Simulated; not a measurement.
# In2Ho2, a composed functional: a self-consistent calculation at fixed positions

Program: an electronic-structure code (development build), plane waves with its own PAW datasets. The cell is a known structure type with other elements put in, at an estimated volume. It was generated, and needn't be a real material.

## Input

Lengths are in Å, energies in eV and positions fractional. Keys for the starting density, mixing and convergence are left out.

```yaml
crystal:
  lattice:
    - [4.33622363, 0.0, 0.0]
    - [2.16811181, -6.02307331, 0.0]
    - [0.0, 0.0, -4.59873052]
  atoms:
    - { symbol: In, position: [0.386, 0.228, 0.75] }
    - { symbol: In, position: [0.614, 0.772, 0.25] }
    - { symbol: Ho, position: [0.16, 0.68, 0.75] }
    - { symbol: Ho, position: [0.84, 0.32, 0.25] }
kpoints:
  mp_grid: { grid: [5, 3, 4], shift: [0.0, 0.0, 0.0] }
magnetization:
  spin_polarized: false
scf:
  occupations: { method: gaussian, width: 0.0169 }
  lower_state_search: "off"
hamiltonian:
  pseudopotentials: { kind: paw }
  xc:
    exchange: { pbe: { weight: 1.0, kappa: 0.883, mu: 0.1133 } }
    correlation: pbe
basis:
  ecutwfc: 420
```

## Result

- Free energy: -33373.7835 eV per cell, -8343.4459 eV per atom (its zero depends on the PAW datasets)
- Energy extrapolated to zero smearing: -33373.7679 eV per cell
- Valence electrons: 68
- k-points at the start of the run: 24
- Spin: not polarised

Electrons near each atom are the smooth valence density's integral over a sphere (radii in Å: In 1.40, Ho 1.40). The spheres may overlap, only waves up to 11 Å⁻¹ are summed, and the values aren't ionic charges.

| Atom | Electrons |
|---|---|
| In 1 | 11.54 |
| In 2 | 11.54 |
| Ho 3 | 18.94 |
| Ho 4 | 18.94 |

Long-wave Fourier components of the smooth valence density, as the integral over the cell of the density times exp(-iG·r), in electrons:

| h k l | d, Å | Re | Im |
|---|---|---|---|
| 0 1 0 | 6.023 | -12.7 | 0.00 |
| 1 0 0 | 4.080 | 2.96 | 0.00 |
| 1 1 0 | 4.080 | 2.96 | 0.00 |
| 0 1 1 | 3.655 | -10.1 | 0.00 |
| 0 1 -1 | 3.655 | 10.1 | 0.00 |
| 1 0 1 | 3.052 | 33.2 | 0.00 |
| 1 0 -1 | 3.052 | -33.2 | 0.00 |
| 1 1 1 | 3.052 | -33.2 | 0.00 |
| 1 1 -1 | 3.052 | 33.2 | 0.00 |
| 0 2 0 | 3.011 | -31.8 | 0.00 |
| 1 -1 0 | 2.946 | -18.5 | 0.00 |
| 1 2 0 | 2.946 | -18.5 | 0.00 |
| 0 2 1 | 2.519 | 21.7 | 0.00 |
| 0 2 -1 | 2.519 | -21.7 | 0.00 |

This state isn't known to be the ground state. Spin polarisation was switched off, and a magnetic state may lie much lower.
